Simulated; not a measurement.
# CrB2Co2, HSE06: a self-consistent calculation at fixed positions

Program: an electronic-structure code (development build), plane waves with its own PAW datasets. The cell is a known structure type with other elements put in, at an estimated volume. It was generated, and needn't be a real material.

## Input

Lengths are in Å, energies in eV and positions fractional. Keys for the starting density, mixing and convergence are left out.

```yaml
crystal:
  lattice:
    - [2.758148, 0.0, 0.0]
    - [1.379074, -5.232924, 0.0]
    - [0.0, 0.0, -2.729811]
  atoms:
    - { symbol: Cr, position: [0.0, 0.0, 0.0], spin: 3.0 }
    - { symbol: B, position: [0.209, 0.582, 0.0] }
    - { symbol: B, position: [0.791, 0.418, 0.0] }
    - { symbol: Co, position: [0.355, 0.29, 0.5], spin: 3.0 }
    - { symbol: Co, position: [0.645, 0.71, 0.5], spin: 3.0 }
kpoints:
  mp_grid: { grid: [7, 4, 7], shift: [0, 0, 0] }
magnetization:
  spin_polarized: true
scf:
  occupations: { method: fermi_dirac }
hamiltonian:
  pseudopotentials: { kind: paw }
  xc: hse06
basis:
  ecutwfc: 420
```

## Result

- Free energy: -13935.8449 eV per cell, -2787.1690 eV per atom (its zero depends on the PAW datasets)
- Energy extrapolated to zero smearing: -13935.8239 eV per cell
- Valence electrons: 54
- k-points at the start of the run: 60
- Spin: collinear
- Total spin moment of the cell: about 6.4 μB

Electrons near each atom are the smooth valence density's integral over a sphere (radii in Å: Cr 1.40, B 1.15, Co 1.39). The spheres may overlap, only waves up to 11 Å⁻¹ are summed, and the values aren't ionic charges. The spin moments are the program's own, from other spheres that don't overlap.

| Atom | Electrons | Spin moment, μB |
|---|---|---|
| Cr 1 | 14.08 | 2.79 |
| B 2 | 3.94 | 0.02 |
| B 3 | 3.94 | 0.02 |
| Co 4 | 17.99 | 1.55 |
| Co 5 | 17.99 | 1.55 |

Long-wave Fourier components of the smooth valence density, as its integral over the cell times exp(-iG·r), in electrons:

| h k l | d, Å | Re | Im |
|---|---|---|---|
| 0 1 0 | 5.233 | 0.51 | 0.00 |
| 0 0 1 | 2.730 | -12.7 | 0.00 |
| 1 0 0 | 2.667 | -5.21 | 0.00 |
| 1 1 0 | 2.667 | -5.21 | 0.00 |
| 0 2 0 | 2.616 | -10.7 | 0.00 |
| 0 1 1 | 2.420 | 11.8 | 0.00 |
| 0 1 -1 | 2.420 | 11.8 | 0.00 |
| 1 2 0 | 2.164 | 24.9 | 0.00 |
| 1 -1 0 | 2.164 | 24.9 | 0.00 |
| 1 0 1 | 1.908 | 17.8 | 0.00 |
| 1 0 -1 | 1.908 | 17.8 | 0.00 |
| 1 1 1 | 1.908 | 17.8 | 0.00 |
| 1 1 -1 | 1.908 | 17.8 | 0.00 |
| 0 2 1 | 1.889 | 22.6 | 0.00 |

This state isn't known to be the ground state.
